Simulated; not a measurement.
# V4Hf2, PBE: a self-consistent calculation at fixed positions

Program: an electronic-structure code (development build), plane waves with its own PAW datasets. The cell is a known structure type with other elements put in, then strained and with its atoms displaced. It was generated, and needn't be a real material.

## Input

Lengths are in Å, energies in eV and positions fractional. Keys for the starting density, mixing and convergence are left out.

```yaml
crystal:
  lattice:
    - [-0.001448, 3.689524, 3.691971]
    - [3.689249, 0.000207, 3.690315]
    - [3.687719, 3.686337, 0.001738]
  atoms:
    - { symbol: V, position: [0.623265, 0.630153, 0.62598] }
    - { symbol: V, position: [0.130713, 0.614978, 0.623378] }
    - { symbol: V, position: [0.634746, 0.613706, 0.117736] }
    - { symbol: V, position: [0.630365, 0.121539, 0.620579] }
    - { symbol: Hf, position: [0.988777, 0.020705, 0.998589] }
    - { symbol: Hf, position: [0.242674, 0.250529, 0.252528] }
kpoints:
  mp_grid: { grid: [4, 4, 4], shift: [0.0, 0.0, 0.5] }
magnetization:
  spin_polarized: false
scf:
  occupations: { method: fermi_dirac }
  lower_state_search: "off"
hamiltonian:
  pseudopotentials: { kind: paw }
  xc: pbe
basis:
  ecutwfc: 420
```

## Result

- Free energy: -43092.3107 eV per cell, -7182.0518 eV per atom (its zero depends on the PAW datasets)
- Energy extrapolated to zero smearing: -43092.0888 eV per cell
- Valence electrons: 104
- k-points at the start of the run: 32
- Spin: not polarised

Electrons near each atom are the smooth valence density's integral over a sphere (radii in Å: V 1.40, Hf 1.40). The spheres may overlap, only waves up to 11 Å⁻¹ are summed, and the values aren't ionic charges.

| Atom | Electrons |
|---|---|
| V 1 | 12.40 |
| V 2 | 12.41 |
| V 3 | 12.41 |
| V 4 | 12.41 |
| Hf 5 | 24.00 |
| Hf 6 | 23.99 |

Long-wave Fourier components of the smooth valence density, as its integral over the cell times exp(-iG·r), in electrons:

| h k l | d, Å | Re | Im |
|---|---|---|---|
| 1 0 0 | 4.262 | 7.68 | -4.55 |
| 1 1 1 | 4.260 | 6.82 | 4.33 |
| 0 1 0 | 4.260 | 5.59 | -9.74 |
| 0 0 1 | 4.257 | 6.15 | -6.09 |
| 1 1 0 | 3.690 | -0.28 | -2.01 |
| 0 1 1 | 3.689 | -1.41 | -2.05 |
| 1 0 1 | 3.688 | 0.34 | 0.96 |
| 2 1 1 | 2.610 | 31.3 | 1.39 |
| 1 -1 0 | 2.609 | 31.0 | 4.37 |
| 1 2 1 | 2.609 | 31.0 | -0.59 |
| 1 0 -1 | 2.609 | 31.3 | 2.73 |
| 0 1 -1 | 2.607 | 31.2 | -1.91 |
| 1 1 2 | 2.607 | 31.4 | -0.30 |
| 2 1 0 | 2.226 | 21.5 | 22.6 |

This state isn't known to be the ground state.
